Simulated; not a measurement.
# Ru3B2Ce, PBE with spin-orbit coupling: a self-consistent calculation at fixed positions

Program: an electronic-structure code (development build), plane waves with its own PAW datasets. The cell is strained, with displaced atoms. It was generated, and needn't be a real material.

## Input

Lengths are in Å, energies in eV and positions fractional. Keys for the starting density, mixing and convergence are left out.

```yaml
crystal:
  lattice:
    - [5.47162195, -0.04725373, -0.14444197]
    - [-2.77673389, 5.10982237, -0.00672905]
    - [-0.07816644, -0.04933429, 3.00137245]
  atoms:
    - { symbol: Ru, position: [0.49985959, 0.00403349, 0.50043753] }
    - { symbol: Ru, position: [0.50557576, 0.50583787, 0.49842519] }
    - { symbol: Ru, position: [0.00601519, 0.50033757, 0.50774983] }
    - { symbol: B, position: [0.33468404, 0.67143139, 0.00133637] }
    - { symbol: B, position: [0.66788328, 0.33076169, 0.00364402] }
    - { symbol: Ce, position: [0.00010295, 0.99792553, 0.0002606] }
kpoints:
  mp_grid: { grid: [4, 4, 6], shift: [0.5, 0.0, 0.0] }
magnetization:
  noncollinear: true
  spin_orbit: true
scf:
  occupations: { method: fermi_dirac }
hamiltonian:
  pseudopotentials: { kind: paw_fr }
  xc: pbe
basis:
  ecutwfc: 420
```

## Result

- Free energy: -24536.8400 eV per cell, -4089.4733 eV per atom (its zero depends on the PAW datasets)
- Energy extrapolated to zero smearing: -24536.7424 eV per cell
- Valence electrons: 66
- k-points at the start of the run: 48
- Spin: spinor wavefunctions, with every site's spin moment under 0.01 μB

Electrons near each atom are the smooth valence density's integral over a sphere (radii in Å: Ru 1.40, B 1.15, Ce 1.40). The spheres may overlap, only waves up to 11 Å⁻¹ are summed, and the values aren't ionic charges.

| Atom | Electrons |
|---|---|
| Ru 1 | 15.35 |
| Ru 2 | 15.39 |
| Ru 3 | 15.45 |
| B 4 | 3.08 |
| B 5 | 3.05 |
| Ce 6 | 9.45 |

Long-wave Fourier components of the smooth valence density, as its integral over the cell times exp(-iG·r), in electrons:

| h k l | d, Å | Re | Im |
|---|---|---|---|
| 0 1 0 | 5.084 | -7.12 | 0.31 |
| 1 -1 0 | 4.850 | -7.27 | 0.04 |
| 1 0 0 | 4.778 | -7.18 | -0.04 |
| 0 0 1 | 2.997 | -21.6 | 0.35 |
| 1 -2 0 | 2.904 | -2.62 | -1.27 |
| 1 1 0 | 2.857 | -2.70 | -0.04 |
| 2 -1 0 | 2.733 | -2.80 | 1.11 |
| 0 1 -1 | 2.619 | 10.8 | 0.23 |
| 1 0 -1 | 2.612 | 10.7 | -0.45 |
| 1 -1 -1 | 2.586 | 10.6 | 0.36 |
| 0 1 1 | 2.546 | 10.4 | -0.34 |
| 0 2 0 | 2.542 | 26.4 | -0.95 |
| 1 -1 1 | 2.515 | 10.1 | -0.61 |
| 1 0 1 | 2.471 | 9.92 | 0.48 |

This state isn't known to be the ground state. An open f shell has many self-consistent states, and a run often ends in a higher one.
